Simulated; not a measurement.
# O6NbAs4, r2SCAN with spin-orbit coupling: a self-consistent calculation at fixed positions

Program: an electronic-structure code (development build), plane waves with its own PAW datasets. The cell is a known structure type with other elements put in, at an estimated volume. It was generated, and needn't be a real material.

## Input

Lengths are in Å, energies in eV and positions fractional. Keys for the starting density, mixing and convergence are left out.

```yaml
crystal:
  lattice:
    - [6.60646, 0.0, 0.0]
    - [-3.30323, 5.721363, 0.0]
    - [0.0, 0.0, 3.444974]
  atoms:
    - { symbol: O, position: [0.535, 0.465, 0.0] }
    - { symbol: O, position: [0.93, 0.465, 0.0] }
    - { symbol: O, position: [0.535, 0.07, 0.0] }
    - { symbol: Nb, position: [0.0, 0.0, 0.0] }
    - { symbol: As, position: [0.812, 0.188, 0.5] }
    - { symbol: As, position: [0.376, 0.188, 0.5] }
    - { symbol: As, position: [0.812, 0.624, 0.5] }
    - { symbol: As, position: [0.3333, 0.6667, 0.0] }
    - { symbol: O, position: [0.2002, 0.7998, 0.5] }
    - { symbol: O, position: [0.5996, 0.7998, 0.5] }
    - { symbol: O, position: [0.2002, 0.4004, 0.5] }
kpoints:
  mp_grid: { grid: [3, 3, 5], shift: [0.0, 0.0, 0.5] }
magnetization:
  noncollinear: true
  spin_orbit: true
scf:
  occupations: { method: methfessel_paxton, width: 0.0466 }
hamiltonian:
  pseudopotentials: { kind: paw_fr }
  xc: r2scan
basis:
  ecutwfc: 500
```

## Result

- Free energy: -27399.0663 eV per cell, -2490.8242 eV per atom (its zero depends on the PAW datasets)
- Energy extrapolated to zero smearing: -27399.0660 eV per cell
- Valence electrons: 109
- k-points at the start of the run: 12
- Spin: spinor wavefunctions, with every site's spin moment under 0.01 μB

Electrons near each atom are the smooth valence density's integral over a sphere (radii in Å: O 0.95, Nb 1.40, As 1.40). The spheres may overlap, only waves up to 11 Å⁻¹ are summed, and the values aren't ionic charges.

| Atom | Electrons |
|---|---|
| O 1 | 5.52 |
| O 2 | 5.52 |
| O 3 | 5.52 |
| Nb 4 | 11.14 |
| As 5 | 13.87 |
| As 6 | 13.87 |
| As 7 | 13.87 |
| As 8 | 13.61 |
| O 9 | 5.57 |
| O 10 | 5.57 |
| O 11 | 5.57 |

Long-wave Fourier components of the smooth valence density, as its integral over the cell times exp(-iG·r), in electrons:

| h k l | d, Å | Re | Im |
|---|---|---|---|
| 0 1 0 | 5.721 | -2.29 | -1.18 |
| 1 0 0 | 5.721 | -2.29 | 1.18 |
| 1 -1 0 | 5.721 | -2.29 | -1.18 |
| 0 0 1 | 3.445 | -13.9 | 0.00 |
| 1 1 0 | 3.303 | 3.50 | 0.00 |
| 2 -1 0 | 3.303 | 3.50 | 0.01 |
| 1 -2 0 | 3.303 | 3.50 | 0.01 |
| 0 1 1 | 2.951 | -2.62 | 10.1 |
| 0 1 -1 | 2.951 | -2.62 | 10.1 |
| 1 0 1 | 2.951 | -2.62 | -10.1 |
| 1 0 -1 | 2.951 | -2.62 | -10.1 |
| 1 -1 1 | 2.951 | -2.63 | 10.1 |
| 1 -1 -1 | 2.951 | -2.63 | 10.1 |
| 0 2 0 | 2.861 | -7.11 | -22.0 |

A later search on this cell and these settings reached a state 32 meV per atom lower, so the state above isn't the ground state.
